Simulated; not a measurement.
# Zr6Zn2Fe, a composed functional: a self-consistent calculation at fixed positions

Program: an electronic-structure code (development build), plane waves with its own PAW datasets. The cell is a known structure type with other elements put in, at an estimated volume. It was generated, and needn't be a real material.

## Input

Lengths are in Å, energies in eV and positions fractional. Keys for the starting density, mixing and convergence are left out.

```yaml
crystal:
  lattice:
    - [7.948614, 0.0, 0.0]
    - [-3.974307, 6.883704, 0.0]
    - [0.0, 0.0, 3.372142]
  atoms:
    - { symbol: Zr, position: [0.2531, 0.0, 0.5] }
    - { symbol: Zr, position: [0.7469, 0.7469, 0.5] }
    - { symbol: Zr, position: [0.0, 0.2531, 0.5] }
    - { symbol: Zn, position: [0.3333, 0.6667, 0.5] }
    - { symbol: Zn, position: [0.6667, 0.3333, 0.5] }
    - { symbol: Fe, position: [0.0, 0.0, 0.0] }
    - { symbol: Zr, position: [0.6035, 0.0, 0.0] }
    - { symbol: Zr, position: [0.3965, 0.3965, 0.0] }
    - { symbol: Zr, position: [0.0, 0.6035, 0.0] }
kpoints:
  mp_grid: { grid: [2, 2, 3], shift: [0, 0, 0] }
magnetization:
  spin_polarized: false
scf:
  occupations: { method: fermi_dirac, width: 0.0345 }
hamiltonian:
  pseudopotentials: { kind: paw }
  xc: { exchange: pbe, correlation: pbe, exx: { coeff: 0.214 } }
basis:
  ecutwfc: 420
```

## Result

The hybrid ran on the mesh above. Its free energy and density were then corrected to a 3×3×5 mesh, by adding the change that a PBE run showed between the two meshes.

- Free energy: -36230.0860 eV per cell, -4025.5651 eV per atom (its zero depends on the PAW datasets)
- Valence electrons: 112
- k-points at the start of the run: 6
- Spin: not polarised

Electrons near each atom are the smooth valence density's integral over a sphere (radii in Å: Zr 1.40, Zn 1.40, Fe 1.40). The spheres may overlap, only waves up to 11 Å⁻¹ are summed, and the values aren't ionic charges.

| Atom | Electrons |
|---|---|
| Zr 1 | 10.03 |
| Zr 2 | 10.03 |
| Zr 3 | 10.03 |
| Zn 4 | 11.35 |
| Zn 5 | 11.35 |
| Fe 6 | 16.02 |
| Zr 7 | 9.85 |
| Zr 8 | 9.85 |
| Zr 9 | 9.85 |

Long-wave Fourier components of the smooth valence density, as its integral over the cell times exp(-iG·r), in electrons:

| h k l | d, Å | Re | Im |
|---|---|---|---|
| 0 1 0 | 6.884 | 7.68 | 0.00 |
| 1 0 0 | 6.884 | 7.68 | 0.00 |
| 1 -1 0 | 6.884 | 7.66 | 0.00 |
| 1 1 0 | 3.974 | 14.3 | 1.06 |
| 1 -2 0 | 3.974 | 14.3 | 1.05 |
| 2 -1 0 | 3.974 | 14.3 | -1.05 |
| 0 2 0 | 3.442 | 6.89 | 0.00 |
| 2 0 0 | 3.442 | 6.89 | 0.00 |
| 2 -2 0 | 3.442 | 6.90 | 0.00 |
| 0 0 1 | 3.372 | -6.00 | 0.00 |
| 0 1 1 | 3.028 | 11.0 | 0.00 |
| 0 1 -1 | 3.028 | 11.0 | 0.00 |
| 1 0 1 | 3.028 | 11.0 | 0.00 |
| 1 0 -1 | 3.028 | 11.0 | 0.00 |

This state isn't known to be the ground state.
